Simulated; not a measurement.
# Ge8Nb4, a composed functional: a self-consistent calculation at fixed positions

Program: an electronic-structure code (development build), plane waves with its own PAW datasets. The cell is a known structure type with other elements put in, at an estimated volume. It was generated, and needn't be a real material.

## Input

Lengths are in Å, energies in eV and positions fractional. Keys for the starting density, mixing and convergence are left out.

```yaml
crystal:
  lattice:
    - [0.0, 5.175483, 0.0]
    - [0.0, -2.587741, 8.763873]
    - [4.517791, 2.587741, 0.0]
  atoms:
    - { symbol: Ge, position: [0.4174, 0.8348, 0.0] }
    - { symbol: Ge, position: [0.5826, 0.1652, 0.0] }
    - { symbol: Ge, position: [0.8326, 0.6652, 0.5] }
    - { symbol: Ge, position: [0.6674, 0.3348, 0.5] }
    - { symbol: Ge, position: [0.8313, 0.0, 0.3374] }
    - { symbol: Ge, position: [0.1687, 0.0, 0.6626] }
    - { symbol: Ge, position: [0.4187, 0.5, 0.1626] }
    - { symbol: Ge, position: [0.0813, 0.5, 0.8374] }
    - { symbol: Nb, position: [0.1268, 0.2536, 0.0] }
    - { symbol: Nb, position: [0.8732, 0.7464, 0.0] }
    - { symbol: Nb, position: [0.1232, 0.2464, 0.5] }
    - { symbol: Nb, position: [0.3768, 0.7536, 0.5] }
kpoints:
  mp_grid: { grid: [4, 2, 4], shift: [0.0, 0.0, 0.5] }
magnetization:
  spin_polarized: false
scf:
  occupations: { method: cold, width: 0.0136 }
  lower_state_search: "off"
hamiltonian:
  pseudopotentials: { kind: paw }
  xc: { exchange: r2scan, correlation: pbesol }
basis:
  ecutwfc: 500
```

## Result

- Free energy: -52748.8062 eV per cell, -4395.7339 eV per atom (its zero depends on the PAW datasets)
- Energy extrapolated to zero smearing: -52748.8059 eV per cell
- Valence electrons: 164
- k-points at the start of the run: 12
- Spin: not polarised

Electrons near each atom are the smooth valence density's integral over a sphere (radii in Å: Ge 1.40, Nb 1.40). The spheres may overlap, only waves up to 11 Å⁻¹ are summed, and the values aren't ionic charges.

| Atom | Electrons |
|---|---|
| Ge 1 | 13.04 |
| Ge 2 | 13.04 |
| Ge 3 | 13.04 |
| Ge 4 | 13.04 |
| Ge 5 | 13.05 |
| Ge 6 | 13.04 |
| Ge 7 | 13.05 |
| Ge 8 | 13.04 |
| Nb 9 | 11.74 |
| Nb 10 | 11.74 |
| Nb 11 | 11.74 |
| Nb 12 | 11.74 |

Long-wave Fourier components of the smooth valence density, as the integral over the cell of the density times exp(-iG·r), in electrons:

| h k l | d, Å | Re | Im |
|---|---|---|---|
| 0 2 0 | 4.382 | -13.9 | 0.00 |
| 1 0 0 | 4.350 | 4.40 | -4.40 |
| 1 0 1 | 4.350 | 4.40 | 4.40 |
| 1 -1 0 | 4.350 | 4.39 | 4.39 |
| 1 -1 1 | 4.350 | 4.39 | -4.39 |
| 0 1 -1 | 4.016 | -1.43 | 0.00 |
| 0 1 1 | 4.016 | -1.43 | 0.00 |
| 1 1 0 | 3.561 | -1.83 | -1.83 |
| 1 1 1 | 3.561 | -1.83 | 1.83 |
| 1 -2 0 | 3.561 | -1.83 | 1.83 |
| 1 -2 1 | 3.561 | -1.83 | -1.83 |
| 1 2 0 | 2.763 | 16.6 | -16.6 |
| 1 2 1 | 2.763 | 16.6 | 16.6 |
| 1 -3 0 | 2.763 | 16.6 | 16.6 |

This state isn't known to be the ground state.
